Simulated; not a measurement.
# Ga2Mo6, r2SCAN: a self-consistent calculation at fixed positions

Program: an electronic-structure code (development build), plane waves with its own PAW datasets. The cell matches entry 4003980 of the Crystallography Open Database, at 0.969 times its volume per atom.

## Input

Lengths are in Å, energies in eV and positions fractional. Keys for the starting density, mixing and convergence are left out.

```yaml
crystal:
  lattice:
    - [4.88782243, 0.0, 0.0]
    - [0.0, 4.88782243, 0.0]
    - [0.0, 0.0, 4.88782243]
  atoms:
    - { symbol: Ga, position: [0.0, 0.0, 0.0] }
    - { symbol: Ga, position: [0.5, 0.5, 0.5] }
    - { symbol: Mo, position: [0.25, 0.0, 0.5] }
    - { symbol: Mo, position: [0.5, 0.75, 0.0] }
    - { symbol: Mo, position: [0.75, 0.0, 0.5] }
    - { symbol: Mo, position: [0.5, 0.25, 0.0] }
    - { symbol: Mo, position: [0.0, 0.5, 0.75] }
    - { symbol: Mo, position: [0.0, 0.5, 0.25] }
kpoints:
  mp_grid: { grid: [4, 4, 4], shift: [0.0, 0.0, 0.0] }
magnetization:
  spin_polarized: false
scf:
  occupations: { method: fermi_dirac }
  lower_state_search: "off"
hamiltonian:
  pseudopotentials: { kind: paw }
  xc: r2scan
basis:
  ecutwfc: 500
```

## Result

- Free energy: -37387.4459 eV per cell, -4673.4307 eV per atom (its zero depends on the PAW datasets)
- Energy extrapolated to zero smearing: -37387.3939 eV per cell
- Valence electrons: 110
- k-points at the start of the run: 10
- Spin: not polarised

Electrons near each atom are the smooth valence density's integral over a sphere (radii in Å: Ga 1.40, Mo 1.40). The spheres may overlap, only waves up to 11 Å⁻¹ are summed, and the values aren't ionic charges.

| Atom | Electrons |
|---|---|
| Ga 1 | 12.62 |
| Ga 2 | 12.62 |
| Mo 3 | 13.01 |
| Mo 4 | 13.01 |
| Mo 5 | 13.01 |
| Mo 6 | 13.01 |
| Mo 7 | 13.01 |
| Mo 8 | 13.01 |

Long-wave Fourier components of the smooth valence density, as its integral over the cell times exp(-iG·r), in electrons:

| h k l | d, Å | Re | Im |
|---|---|---|---|
| 0 1 1 | 3.456 | 1.91 | 0.00 |
| 0 1 -1 | 3.456 | 1.91 | 0.00 |
| 1 0 1 | 3.456 | 1.91 | 0.00 |
| 1 0 -1 | 3.456 | 1.91 | 0.00 |
| 1 1 0 | 3.456 | 1.91 | 0.00 |
| 1 -1 0 | 3.456 | 1.91 | 0.00 |
| 0 0 2 | 2.444 | 28.1 | 0.00 |
| 0 2 0 | 2.444 | 28.1 | 0.00 |
| 2 0 0 | 2.444 | 28.1 | 0.00 |
| 0 1 2 | 2.186 | 20.1 | 0.00 |
| 0 1 -2 | 2.186 | 20.1 | 0.00 |
| 0 2 1 | 2.186 | -20.1 | 0.00 |
| 0 2 -1 | 2.186 | -20.1 | 0.00 |
| 1 0 2 | 2.186 | -20.1 | 0.00 |

This state isn't known to be the ground state.
